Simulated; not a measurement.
# Yb4Zn4Sn4, PBE: a self-consistent calculation at fixed positions

Program: an electronic-structure code (development build), plane waves with its own PAW datasets. The cell is a slab in vacuum. It was generated, and needn't be a real material.

## Input

Lengths are in Å, energies in eV and positions fractional. Keys for the starting density, mixing and convergence are left out.

```yaml
crystal:
  lattice:
    - [4.68515, 0.0, 0.0]
    - [2.336332, 3.891265, 0.0]
    - [0.0, 0.0, 30.47301971]
  atoms:
    - { symbol: Yb, position: [0.013343, 0.00374, 0.34847273] }
    - { symbol: Yb, position: [0.030307, 0.039292, 0.59822993] }
    - { symbol: Yb, position: [0.951405, 0.0318, 0.46986698] }
    - { symbol: Yb, position: [0.036625, 0.040084, 0.72106473] }
    - { symbol: Zn, position: [0.343368, 0.293987, 0.2939306] }
    - { symbol: Zn, position: [0.373272, 0.359085, 0.54970266] }
    - { symbol: Zn, position: [0.679778, 0.674585, 0.42630553] }
    - { symbol: Zn, position: [0.73774, 0.694406, 0.67374844] }
    - { symbol: Sn, position: [0.314726, 0.364306, 0.41323122] }
    - { symbol: Sn, position: [0.360071, 0.390322, 0.65605977] }
    - { symbol: Sn, position: [0.654246, 0.66221, 0.27893527] }
    - { symbol: Sn, position: [0.693832, 0.681311, 0.52662732] }
kpoints:
  mp_grid: { grid: [5, 5, 1], shift: [0.0, 0.0, 0.0] }
magnetization:
  spin_polarized: false
scf:
  occupations: { method: methfessel_paxton, width: 0.023 }
  lower_state_search: "off"
hamiltonian:
  pseudopotentials: { kind: paw }
  xc: pbe
efield:
  axis: 3
  dipole_correction: true
basis:
  ecutwfc: 420
```

## Result

- Free energy: -92555.9457 eV per cell, -7712.9955 eV per atom (its zero depends on the PAW datasets)
- Energy extrapolated to zero smearing: -92555.9456 eV per cell
- Valence electrons: 200
- k-points at the start of the run: 13
- Spin: not polarised

Electrons near each atom are the smooth valence density's integral over a sphere (radii in Å: Yb 1.40, Zn 1.40, Sn 1.40). The spheres may overlap, only waves up to 11 Å⁻¹ are summed, and the values aren't ionic charges.

| Atom | Electrons |
|---|---|
| Yb 1 | 21.98 |
| Yb 2 | 22.04 |
| Yb 3 | 22.13 |
| Yb 4 | 22.00 |
| Zn 5 | 11.28 |
| Zn 6 | 11.27 |
| Zn 7 | 11.37 |
| Zn 8 | 11.34 |
| Sn 9 | 12.45 |
| Sn 10 | 12.40 |
| Sn 11 | 12.26 |
| Sn 12 | 12.38 |

Long-wave Fourier components of the smooth valence density, as the integral over the cell of the density times exp(-iG·r), in electrons:

| h k l | d, Å | Re | Im |
|---|---|---|---|
| 0 0 1 | 30.473 | -128 | 3.78 |
| 0 0 2 | 15.236 | 1.05 | -0.80 |
| 0 0 3 | 10.158 | 41.1 | -5.05 |
| 0 0 4 | 7.618 | 2.68 | 6.28 |
| 0 0 5 | 6.095 | -28.8 | -3.97 |
| 0 0 6 | 5.079 | -2.67 | 4.94 |
| 0 0 7 | 4.353 | 31.7 | -9.53 |
| 1 0 0 | 4.017 | 37.3 | 0.46 |
| 1 1 0 | 4.011 | 33.8 | -8.60 |
| 1 0 1 | 3.982 | -19.8 | 12.9 |
| 1 0 -1 | 3.982 | -27.7 | -19.0 |
| 1 1 1 | 3.977 | -18.1 | 13.1 |
| 1 1 -1 | 3.977 | -27.5 | -12.8 |
| 0 1 0 | 3.891 | 33.4 | -8.77 |

This state isn't known to be the ground state.
